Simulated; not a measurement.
# Ir2N2Sb, r2SCAN with spin-orbit coupling: a self-consistent calculation at fixed positions

Program: an electronic-structure code (development build), plane waves with its own PAW datasets. The cell is a known structure type with other elements put in, at an estimated volume. It was generated, and needn't be a real material.

## Input

Lengths are in Å, energies in eV and positions fractional. Keys for the starting density, mixing and convergence are left out.

```yaml
crystal:
  lattice:
    - [0.0, 3.588402, 0.0]
    - [3.588402, 0.0, 0.0]
    - [1.794201, 1.794201, -5.678341]
  atoms:
    - { symbol: Ir, position: [0.344, 0.344, 0.312], spin: 1, spin_axis: [0.28848, 0.28848, -0.91299] }
    - { symbol: Ir, position: [0.656, 0.656, 0.688], spin: 1, spin_axis: [0.28848, 0.28848, -0.91299] }
    - { symbol: "N", position: [0.75, 0.25, 0.5] }
    - { symbol: "N", position: [0.25, 0.75, 0.5] }
    - { symbol: Sb, position: [0.0, 0.0, 0.0] }
kpoints:
  mp_grid: { grid: [5, 5, 3], shift: [0.0, 0.0, 0.0] }
magnetization:
  noncollinear: true
  spin_orbit: true
scf:
  occupations: { method: fermi_dirac }
hamiltonian:
  pseudopotentials: { kind: paw_fr }
  xc: r2scan
basis:
  ecutwfc: 500
```

## Result

- Free energy: -31101.0250 eV per cell, -6220.2050 eV per atom (its zero depends on the PAW datasets)
- Energy extrapolated to zero smearing: -31100.9626 eV per cell
- Valence electrons: 59
- k-points at the start of the run: 24
- Spin: spinor wavefunctions, with every site's spin moment under 0.01 μB

Electrons near each atom are the smooth valence density's integral over a sphere (radii in Å: Ir 1.40, N 1.02, Sb 1.40). The spheres may overlap, only waves up to 11 Å⁻¹ are summed, and the values aren't ionic charges.

| Atom | Electrons |
|---|---|
| Ir 1 | 16.09 |
| Ir 2 | 16.09 |
| N 3 | 4.90 |
| N 4 | 4.90 |
| Sb 5 | 12.99 |

Long-wave Fourier components of the smooth valence density, as its integral over the cell times exp(-iG·r), in electrons:

| h k l | d, Å | Re | Im |
|---|---|---|---|
| 0 0 1 | 5.678 | -7.23 | 0.00 |
| 0 1 0 | 3.422 | -2.60 | 0.00 |
| 0 1 1 | 3.422 | -2.60 | 0.00 |
| 1 0 0 | 3.422 | -2.60 | 0.00 |
| 1 0 1 | 3.422 | -2.60 | 0.00 |
| 0 0 2 | 2.839 | 1.55 | 0.00 |
| 0 1 2 | 2.604 | 24.4 | 0.00 |
| 0 1 -1 | 2.604 | 24.4 | 0.00 |
| 1 0 2 | 2.604 | 24.4 | 0.00 |
| 1 0 -1 | 2.604 | 24.4 | 0.00 |
| 1 1 1 | 2.537 | 18.4 | 0.00 |
| 1 -1 0 | 2.537 | 18.4 | 0.00 |
| 1 1 0 | 2.317 | 6.44 | 0.00 |
| 1 1 2 | 2.317 | 6.44 | 0.00 |

This state isn't known to be the ground state.
